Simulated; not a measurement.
# HfN4S, PBE: a self-consistent calculation at fixed positions

Program: an electronic-structure code (development build), plane waves with its own PAW datasets. The cell is a crystal's, with a point defect. It was generated, and needn't be a real material.

## Input

Lengths are in Å, energies in eV and positions fractional. Keys for the starting density, mixing and convergence are left out.

```yaml
crystal:
  lattice:
    - [-0.005888, 4.073915, -0.014166]
    - [5.392522, -2.045175, -0.021369]
    - [1.668349, 0.019381, -6.102455]
  atoms:
    - { symbol: Hf, position: [0.003089, 0.015271, 0.998893] }
    - { symbol: "N", position: [0.837547, 0.697607, 0.830889] }
    - { symbol: "N", position: [0.09863, 0.276038, 0.183028] }
    - { symbol: "N", position: [0.74486, 0.499756, 0.772439] }
    - { symbol: "N", position: [0.267587, 0.498429, 0.247492] }
    - { symbol: S, position: [0.375012, 0.755377, 0.282578] }
kpoints:
  mp_grid: { grid: [5, 4, 3], shift: [0.5, 0.0, 0.0] }
magnetization:
  spin_polarized: false
scf:
  occupations: { method: fermi_dirac }
  lower_state_search: "off"
hamiltonian:
  pseudopotentials: { kind: paw }
  xc: pbe
basis:
  ecutwfc: 420
```

## Result

- Free energy: -18155.3549 eV per cell, -3025.8925 eV per atom (its zero depends on the PAW datasets)
- Energy extrapolated to zero smearing: -18155.2988 eV per cell
- Valence electrons: 52
- k-points at the start of the run: 31
- Spin: not polarised

Electrons near each atom are the smooth valence density's integral over a sphere (radii in Å: Hf 1.40, N 1.02, S 1.32). The spheres may overlap, only waves up to 11 Å⁻¹ are summed, and the values aren't ionic charges.

| Atom | Electrons |
|---|---|
| Hf 1 | 23.87 |
| N 2 | 5.28 |
| N 3 | 4.97 |
| N 4 | 5.15 |
| N 5 | 5.45 |
| S 6 | 6.22 |

Long-wave Fourier components of the smooth valence density, as its integral over the cell times exp(-iG·r), in electrons:

| h k l | d, Å | Re | Im |
|---|---|---|---|
| 0 0 1 | 6.093 | 26.8 | -4.95 |
| 0 1 0 | 5.191 | 11.4 | 2.05 |
| 0 1 1 | 4.611 | 16.3 | -3.32 |
| 1 -1 0 | 3.799 | 21.8 | 4.36 |
| 1 0 0 | 3.786 | 21.7 | -1.78 |
| 0 1 -1 | 3.513 | 20.9 | -1.73 |
| 1 0 1 | 3.378 | 7.38 | 2.51 |
| 1 -1 -1 | 3.365 | 6.29 | -1.78 |
| 1 -1 1 | 3.098 | 33.1 | 2.70 |
| 1 0 -1 | 3.075 | 32.6 | -0.17 |
| 0 0 2 | 3.047 | 4.91 | 2.25 |
| 0 1 2 | 3.004 | 18.3 | -4.55 |
| 0 2 1 | 2.660 | 16.5 | -0.92 |
| 1 -2 0 | 2.644 | 11.1 | 4.01 |

This state isn't known to be the ground state.
